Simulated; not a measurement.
# O3AlLa, a composed functional with spin-orbit coupling: a self-consistent calculation at fixed positions

Program: an electronic-structure code (development build), plane waves with its own PAW datasets. The cell is strained, with displaced atoms. It was generated, and needn't be a real material.

## Input

Lengths are in Å, energies in eV and positions fractional. Keys for the starting density, mixing and convergence are left out.

```yaml
crystal:
  lattice:
    - [3.701022, -0.077299, -0.179156]
    - [-0.077299, 3.819192, -0.106087]
    - [-0.179156, -0.106087, 3.740248]
  atoms:
    - { symbol: O, position: [0.48809, 0.973043, 0.009592] }
    - { symbol: O, position: [0.952654, 0.505738, 0.968317] }
    - { symbol: O, position: [0.053632, 0.054957, 0.538974] }
    - { symbol: Al, position: [0.992341, 0.034337, 0.010121] }
    - { symbol: La, position: [0.525952, 0.484837, 0.483056] }
kpoints:
  mp_grid: { grid: [3, 3, 3], shift: [0, 0, 0] }
magnetization:
  noncollinear: true
  spin_orbit: true
scf:
  occupations: { method: fermi_dirac }
hamiltonian:
  pseudopotentials: { kind: paw_fr }
  xc:
    exchange: pbe
    correlation: pbe
    exx: [{ coeff: 0.179, omega: 0.458 }, { coeff: 0.133 }]
basis:
  ecutwfc: 420
```

## Result

The hybrid ran on the mesh above. Its free energy and density were then corrected to a 5×5×5 mesh, by adding the change that a PBE run showed between the two meshes.

- Free energy: -8500.8188 eV per cell, -1700.1638 eV per atom (its zero depends on the PAW datasets)
- Valence electrons: 32
- k-points at the start of the run: 14
- Spin: spinor wavefunctions, with every site's spin moment under 0.01 μB

Electrons near each atom are the smooth valence density's integral over a sphere (radii in Å: O 0.95, Al 1.40, La 1.40). The spheres may overlap, only waves up to 11 Å⁻¹ are summed, and the values aren't ionic charges.

| Atom | Electrons |
|---|---|
| O 1 | 5.86 |
| O 2 | 5.87 |
| O 3 | 5.87 |
| Al 4 | 4.24 |
| La 5 | 8.28 |

Long-wave Fourier components of the smooth valence density, as the integral over the cell of the density times exp(-iG·r), in electrons:

| h k l | d, Å | Re | Im |
|---|---|---|---|
| 0 1 0 | 3.812 | 0.12 | -1.45 |
| 0 0 1 | 3.722 | 0.61 | 1.28 |
| 1 0 0 | 3.686 | 0.12 | 0.37 |
| 1 0 -1 | 2.757 | -0.67 | -0.66 |
| 0 1 -1 | 2.746 | -0.58 | 2.33 |
| 1 -1 0 | 2.712 | -0.52 | -1.72 |
| 1 1 0 | 2.592 | -1.53 | -4.93 |
| 0 1 1 | 2.588 | -0.21 | 2.61 |
| 1 0 1 | 2.500 | -0.85 | 3.90 |
| 1 1 -1 | 2.245 | -12.3 | 0.56 |
| 1 -1 -1 | 2.224 | -12.4 | -0.50 |
| 1 -1 1 | 2.161 | -11.5 | -0.12 |
| 1 1 1 | 2.026 | -9.29 | 0.49 |
| 0 2 0 | 1.906 | 8.78 | -0.84 |

This state isn't known to be the ground state.
